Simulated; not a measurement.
# AsY3O, r2SCAN: a self-consistent calculation at fixed positions

Program: an electronic-structure code (development build), plane waves with its own PAW datasets. The cell is a known structure type with other elements put in, at an estimated volume. It was generated, and needn't be a real material.

## Input

Lengths are in Å, energies in eV and positions fractional. Keys for the starting density, mixing and convergence are left out.

```yaml
crystal:
  lattice:
    - [4.735902, 0.0, 0.0]
    - [0.0, 4.735902, 0.0]
    - [0.0, 0.0, 4.735902]
  atoms:
    - { symbol: As, position: [0.5, 0.5, 0.5] }
    - { symbol: "Y", position: [0.5, 0.0, 0.0] }
    - { symbol: "Y", position: [0.0, 0.5, 0.0] }
    - { symbol: "Y", position: [0.0, 0.0, 0.5] }
    - { symbol: O, position: [0.0, 0.0, 0.0] }
kpoints:
  mp_grid: { grid: [4, 4, 4], shift: [0.5, 0.5, 0.5] }
magnetization:
  spin_polarized: false
scf:
  occupations: { method: fermi_dirac }
  lower_state_search: "off"
hamiltonian:
  pseudopotentials: { kind: paw }
  xc: r2scan
basis:
  ecutwfc: 500
```

## Result

- Free energy: -17017.3240 eV per cell, -3403.4648 eV per atom (its zero depends on the PAW datasets)
- Energy extrapolated to zero smearing: -17017.2419 eV per cell
- Valence electrons: 54
- k-points at the start of the run: 4
- Spin: not polarised

Electrons near each atom are the smooth valence density's integral over a sphere (radii in Å: As 1.40, Y 1.40, O 0.95). The spheres may overlap, only waves up to 11 Å⁻¹ are summed, and the values aren't ionic charges.

| Atom | Electrons |
|---|---|
| As 1 | 13.94 |
| Y 2 | 9.01 |
| Y 3 | 9.01 |
| Y 4 | 9.01 |
| O 5 | 5.77 |

Long-wave Fourier components of the smooth valence density, as its integral over the cell times exp(-iG·r), in electrons:

| h k l | d, Å | Re | Im |
|---|---|---|---|
| 0 0 1 | 4.736 | 0.51 | 0.00 |
| 0 1 0 | 4.736 | 0.51 | 0.00 |
| 1 0 0 | 4.736 | 0.51 | 0.00 |
| 0 1 1 | 3.349 | 9.64 | 0.00 |
| 0 1 -1 | 3.349 | 9.64 | 0.00 |
| 1 0 1 | 3.349 | 9.64 | 0.00 |
| 1 0 -1 | 3.349 | 9.64 | 0.00 |
| 1 1 0 | 3.349 | 9.64 | 0.00 |
| 1 -1 0 | 3.349 | 9.64 | 0.00 |
| 1 1 1 | 2.734 | -19.2 | 0.00 |
| 1 1 -1 | 2.734 | -19.2 | 0.00 |
| 1 -1 1 | 2.734 | -19.2 | 0.00 |
| 1 -1 -1 | 2.734 | -19.2 | 0.00 |
| 0 0 2 | 2.368 | 23.6 | 0.00 |

This state isn't known to be the ground state.
